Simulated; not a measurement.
# Cu2Y, PBE: a self-consistent calculation at fixed positions

Program: an electronic-structure code (development build), plane waves with its own PAW datasets. The cell is a crystal's, with a point defect. It was generated, and needn't be a real material.

## Input

Lengths are in Å, energies in eV and positions fractional. Keys for the starting density, mixing and convergence are left out.

```yaml
crystal:
  lattice:
    - [-0.04721, 3.21652, 3.257051]
    - [3.32581, -0.063169, 3.27301]
    - [3.300598, 3.207267, -0.037957]
  atoms:
    - { symbol: Cu, position: [0.2236, 0.268915, 0.24909], spin: 1, spin_axis: [-0.52548, 0.01627, -0.85065] }
    - { symbol: Cu, position: [0.736339, 0.784533, 0.753418], spin: 1, spin_axis: [0.71755, -0.60344, -0.34782] }
    - { symbol: "Y", position: [0.484617, 0.534363, 0.473149] }
kpoints:
  mp_grid: { grid: [5, 5, 5], shift: [0.0, 0.0, 0.0] }
magnetization:
  noncollinear: true
  spin_orbit: false
scf:
  occupations: { method: fermi_dirac }
hamiltonian:
  pseudopotentials: { kind: paw }
  xc: pbe
basis:
  ecutwfc: 420
```

## Result

- Free energy: -17097.9751 eV per cell, -5699.3250 eV per atom (its zero depends on the PAW datasets)
- Energy extrapolated to zero smearing: -17097.9422 eV per cell
- Valence electrons: 49
- k-points at the start of the run: 63
- Spin: spinor wavefunctions, with every site's spin moment under 0.01 μB

Electrons near each atom are the smooth valence density's integral over a sphere (radii in Å: Cu 1.40, Y 1.40). The spheres may overlap, only waves up to 11 Å⁻¹ are summed, and the values aren't ionic charges.

| Atom | Electrons |
|---|---|
| Cu 1 | 18.30 |
| Cu 2 | 18.30 |
| Y 3 | 8.83 |

Long-wave Fourier components of the smooth valence density, as its integral over the cell times exp(-iG·r), in electrons:

| h k l | d, Å | Re | Im |
|---|---|---|---|
| 0 1 0 | 3.837 | -4.86 | 1.14 |
| 1 0 0 | 3.811 | -5.22 | -0.47 |
| 0 0 1 | 3.797 | -5.97 | -1.09 |
| 1 1 1 | 3.739 | -9.64 | -0.15 |
| 0 1 1 | 3.336 | -24.1 | 5.05 |
| 1 1 0 | 3.284 | -24.4 | 0.57 |
| 1 0 1 | 3.243 | -24.3 | -2.03 |
| 1 -1 0 | 2.351 | 28.0 | 8.56 |
| 1 0 -1 | 2.348 | 29.0 | 3.13 |
| 1 2 1 | 2.332 | 28.2 | -6.05 |
| 0 1 -1 | 2.327 | 28.5 | -5.44 |
| 1 1 2 | 2.300 | 28.5 | -0.65 |
| 2 1 1 | 2.288 | 28.4 | 2.42 |
| 1 -1 -1 | 2.017 | -2.35 | -0.25 |

This state isn't known to be the ground state.
